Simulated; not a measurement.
# CeCa15O16, PBE: a self-consistent calculation at fixed positions

Program: an electronic-structure code (development build), plane waves with its own PAW datasets. The cell is a crystal's, with a point defect. It was generated, and needn't be a real material.

## Input

Lengths are in Å, energies in eV and positions fractional. Keys for the starting density, mixing and convergence are left out.

```yaml
crystal:
  lattice:
    - [-4.78852098, 4.78852098, 4.78852098]
    - [4.78852098, -4.78852098, 4.78852098]
    - [4.78852098, 4.78852098, -4.78852098]
  atoms:
    - { symbol: Ce, position: [0.0, 0.0, 0.0], spin: 1.0 }
    - { symbol: Ca, position: [0.0, 0.25, 0.75] }
    - { symbol: Ca, position: [0.0, 0.5, 0.5] }
    - { symbol: Ca, position: [0.0, 0.75, 0.25] }
    - { symbol: Ca, position: [0.25, 0.0, 0.75] }
    - { symbol: Ca, position: [0.25, 0.25, 0.5] }
    - { symbol: Ca, position: [0.25, 0.5, 0.25] }
    - { symbol: Ca, position: [0.25, 0.75, 0.0] }
    - { symbol: Ca, position: [0.5, 0.0, 0.5] }
    - { symbol: Ca, position: [0.5, 0.25, 0.25] }
    - { symbol: Ca, position: [0.5, 0.5, 0.0] }
    - { symbol: Ca, position: [0.5, 0.75, 0.75] }
    - { symbol: Ca, position: [0.75, 0.0, 0.25] }
    - { symbol: Ca, position: [0.75, 0.25, 0.0] }
    - { symbol: Ca, position: [0.75, 0.5, 0.75] }
    - { symbol: Ca, position: [0.75, 0.75, 0.5] }
    - { symbol: O, position: [0.5, 0.5, 0.5] }
    - { symbol: O, position: [0.5, 0.75, 0.25] }
    - { symbol: O, position: [0.5, 0.0, 0.0] }
    - { symbol: O, position: [0.5, 0.25, 0.75] }
    - { symbol: O, position: [0.75, 0.5, 0.25] }
    - { symbol: O, position: [0.744317857, 0.744317857, 0.0] }
    - { symbol: O, position: [0.744317857, 0.0, 0.744317857] }
    - { symbol: O, position: [0.75, 0.25, 0.5] }
    - { symbol: O, position: [0.0, 0.5, 0.0] }
    - { symbol: O, position: [0.0, 0.744317857, 0.744317857] }
    - { symbol: O, position: [0.0, 0.0, 0.5] }
    - { symbol: O, position: [0.0, 0.255682143, 0.255682143] }
    - { symbol: O, position: [0.25, 0.5, 0.75] }
    - { symbol: O, position: [0.25, 0.75, 0.5] }
    - { symbol: O, position: [0.255682143, 0.0, 0.255682143] }
    - { symbol: O, position: [0.255682143, 0.255682143, 0.0] }
kpoints:
  mp_grid: { grid: [3, 3, 3], shift: [0.0, 0.0, 0.0] }
magnetization:
  spin_polarized: true
scf:
  occupations: { method: fermi_dirac, width: 0.0139 }
hamiltonian:
  pseudopotentials: { kind: paw }
  xc: pbe
basis:
  ecutwfc: 420
total_charge: 1
```

## Result

- Free energy: -42972.4073 eV per cell, -1342.8877 eV per atom (its zero depends on the PAW datasets)
- Energy extrapolated to zero smearing: -42972.4073 eV per cell
- Valence electrons: 257
- k-points at the start of the run: 4
- Spin: collinear

Electrons near each atom are the smooth valence density's integral over a sphere (radii in Å: Ce 1.40, Ca 1.40, O 0.95). The spheres may overlap, only waves up to 11 Å⁻¹ are summed, and the values aren't ionic charges. The spin moments are the program's own, from other spheres that don't overlap.

| Atom | Electrons | Spin moment, μB |
|---|---|---|
| Ce 1 | 9.46 | 0.89 |
| Ca 2 | 8.67 | 0.00 |
| Ca 3 | 8.69 | 0.00 |
| Ca 4 | 8.67 | 0.00 |
| Ca 5 | 8.67 | 0.00 |
| Ca 6 | 8.67 | 0.00 |
| Ca 7 | 8.67 | 0.00 |
| Ca 8 | 8.67 | 0.00 |
| Ca 9 | 8.69 | 0.00 |
| Ca 10 | 8.67 | 0.00 |
| Ca 11 | 8.69 | 0.00 |
| Ca 12 | 8.67 | 0.00 |
| Ca 13 | 8.67 | 0.00 |
| Ca 14 | 8.67 | 0.00 |
| Ca 15 | 8.67 | 0.00 |
| Ca 16 | 8.67 | 0.00 |
| O 17 | 5.66 | 0.00 |
| O 18 | 5.66 | 0.00 |
| O 19 | 5.66 | 0.00 |
| O 20 | 5.66 | 0.00 |
| O 21 | 5.66 | 0.00 |
| O 22 | 5.68 | -0.01 |
| O 23 | 5.68 | -0.01 |
| O 24 | 5.66 | 0.00 |
| O 25 | 5.66 | 0.00 |
| O 26 | 5.68 | -0.01 |
| O 27 | 5.66 | 0.00 |
| O 28 | 5.68 | -0.01 |
| O 29 | 5.66 | 0.00 |
| O 30 | 5.66 | 0.00 |
| O 31 | 5.68 | -0.01 |
| O 32 | 5.68 | -0.01 |

Long-wave Fourier components of the smooth valence density, as its integral over the cell times exp(-iG·r), in electrons:

| h k l | d, Å | Re | Im |
|---|---|---|---|
| 0 0 1 | 6.772 | 0.08 | 0.00 |
| 0 1 0 | 6.772 | 0.08 | 0.00 |
| 0 1 -1 | 6.772 | 0.08 | 0.00 |
| 1 0 0 | 6.772 | 0.08 | 0.00 |
| 1 0 -1 | 6.772 | 0.08 | 0.00 |
| 1 -1 0 | 6.772 | 0.08 | 0.00 |
| 1 1 -1 | 4.788 | 0.27 | 0.00 |
| 1 -1 1 | 4.788 | 0.27 | 0.00 |
| 1 -1 -1 | 4.788 | 0.27 | 0.00 |
| 0 1 1 | 3.910 | -0.87 | 0.00 |
| 0 1 -2 | 3.910 | -0.87 | 0.00 |
| 0 2 -1 | 3.910 | -0.87 | 0.00 |
| 1 0 1 | 3.910 | -0.87 | 0.00 |
| 1 0 -2 | 3.910 | -0.87 | 0.00 |

This state isn't known to be the ground state. An open f shell has many self-consistent states, and a run often ends in a higher one.
